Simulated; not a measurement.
# H, r2SCAN: a self-consistent calculation at fixed positions

Program: an electronic-structure code (development build), plane waves with its own PAW datasets. The cell is a known structure type with other elements put in, at an estimated volume. It was generated, and needn't be a real material.

## Input

Lengths are in Å, energies in eV and positions fractional. Keys for the starting density, mixing and convergence are left out.

```yaml
crystal:
  lattice:
    - [0.0, 1.518601, 1.518601]
    - [1.518601, 0.0, 1.518601]
    - [1.518601, 1.518601, 0.0]
  atoms:
    - { symbol: H, position: [0.0, 0.0, 0.0] }
kpoints:
  mp_grid: { grid: [10, 10, 10], shift: [0.0, 0.0, 0.0] }
magnetization:
  spin_polarized: false
scf:
  occupations: { method: fermi_dirac }
  lower_state_search: "off"
hamiltonian:
  pseudopotentials: { kind: paw }
  xc: r2scan
basis:
  ecutwfc: 500
```

## Result

- Free energy: -14.0456 eV per cell, -14.0456 eV per atom (its zero depends on the PAW datasets)
- Energy extrapolated to zero smearing: -14.0415 eV per cell
- Valence electrons: 1
- k-points at the start of the run: 47
- Spin: not polarised

Electrons near each atom are the smooth valence density's integral over a sphere (radii in Å: H 0.66). The spheres may overlap, only waves up to 11 Å⁻¹ are summed, and the values aren't ionic charges.

| Atom | Electrons |
|---|---|
| H 1 | 0.40 |

Long-wave Fourier components of the smooth valence density, as its integral over the cell times exp(-iG·r), in electrons:

| h k l | d, Å | Re | Im |
|---|---|---|---|
| 0 1 0 | 1.754 | 0.21 | 0.00 |
| 1 0 0 | 1.754 | 0.21 | 0.00 |
| 0 0 1 | 1.754 | 0.21 | 0.00 |
| 1 1 1 | 1.754 | 0.21 | 0.00 |
| 0 1 1 | 1.519 | 0.15 | 0.00 |
| 1 0 1 | 1.519 | 0.15 | 0.00 |
| 1 1 0 | 1.519 | 0.15 | 0.00 |
| 0 1 -1 | 1.074 | 0.06 | 0.00 |
| 1 0 -1 | 1.074 | 0.06 | 0.00 |
| 1 1 2 | 1.074 | 0.06 | 0.00 |
| 1 2 1 | 1.074 | 0.06 | 0.00 |
| 1 -1 0 | 1.074 | 0.06 | 0.00 |
| 2 1 1 | 1.074 | 0.06 | 0.00 |
| 0 1 2 | 0.916 | 0.04 | 0.00 |

This state isn't known to be the ground state.
